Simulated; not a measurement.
# Au2Si2O8, PBE: a self-consistent calculation at fixed positions

Program: an electronic-structure code (development build), plane waves with its own PAW datasets. The cell is a known structure type with other elements put in, then strained and with its atoms displaced. It was generated, and needn't be a real material.

## Input

Lengths are in Å, energies in eV and positions fractional. Keys for the starting density, mixing and convergence are left out.

```yaml
crystal:
  lattice:
    - [-3.447676, 3.47144, 2.949309]
    - [3.470312, -3.543149, 3.055807]
    - [3.285119, 3.380592, -3.030255]
  atoms:
    - { symbol: Au, position: [0.904237, 0.151951, 0.750248] }
    - { symbol: Au, position: [0.111961, 0.875913, 0.233798] }
    - { symbol: Si, position: [0.377327, 0.611967, 0.776895] }
    - { symbol: Si, position: [0.59781, 0.357291, 0.252224] }
    - { symbol: O, position: [0.277678, 0.195145, 0.071158] }
    - { symbol: O, position: [0.217738, 0.627738, 0.913242] }
    - { symbol: O, position: [0.637959, 0.206237, 0.41319] }
    - { symbol: O, position: [0.192361, 0.254106, 0.565026] }
    - { symbol: O, position: [0.703107, 0.797314, 0.918853] }
    - { symbol: O, position: [0.794883, 0.724136, 0.43528] }
    - { symbol: O, position: [0.374257, 0.766236, 0.606679] }
    - { symbol: O, position: [0.78928, 0.364135, 0.088332] }
kpoints:
  mp_grid: { grid: [4, 4, 4], shift: [0.5, 0.0, 0.0] }
magnetization:
  spin_polarized: false
scf:
  occupations: { method: fermi_dirac }
  lower_state_search: "off"
hamiltonian:
  pseudopotentials: { kind: paw }
  xc: pbe
basis:
  ecutwfc: 420
```

## Result

- Free energy: -32093.8013 eV per cell, -2674.4834 eV per atom (its zero depends on the PAW datasets)
- Energy extrapolated to zero smearing: -32093.6642 eV per cell
- Valence electrons: 94
- k-points at the start of the run: 32
- Spin: not polarised

Electrons near each atom are the smooth valence density's integral over a sphere (radii in Å: Au 1.40, Si 1.40, O 0.95). The spheres may overlap, only waves up to 11 Å⁻¹ are summed, and the values aren't ionic charges.

| Atom | Electrons |
|---|---|
| Au 1 | 17.59 |
| Au 2 | 17.52 |
| Si 3 | 10.41 |
| Si 4 | 8.96 |
| O 5 | 5.88 |
| O 6 | 6.00 |
| O 7 | 5.83 |
| O 8 | 5.74 |
| O 9 | 5.83 |
| O 10 | 5.67 |
| O 11 | 5.73 |
| O 12 | 5.69 |

Long-wave Fourier components of the smooth valence density, as its integral over the cell times exp(-iG·r), in electrons:

| h k l | d, Å | Re | Im |
|---|---|---|---|
| 1 -1 0 | 4.925 | 2.37 | 1.70 |
| 0 0 1 | 4.695 | 1.94 | 0.84 |
| 0 1 -1 | 4.567 | -12.2 | 3.83 |
| 0 1 0 | 4.501 | 13.5 | -1.89 |
| 1 0 -1 | 4.471 | 9.79 | -2.55 |
| 1 0 0 | 4.462 | 16.4 | -1.28 |
| 1 -1 1 | 3.422 | -38.2 | -1.50 |
| 1 -1 -1 | 3.375 | 35.7 | -0.28 |
| 1 1 -1 | 3.002 | -4.44 | 0.20 |
| 1 -2 1 | 2.792 | -6.10 | -1.10 |
| 1 -2 0 | 2.763 | -0.94 | -2.91 |
| 2 -1 0 | 2.736 | -0.96 | -1.70 |
| 2 -1 -1 | 2.726 | 6.48 | -1.42 |
| 0 1 -2 | 2.699 | -4.31 | 1.88 |

This state isn't known to be the ground state.
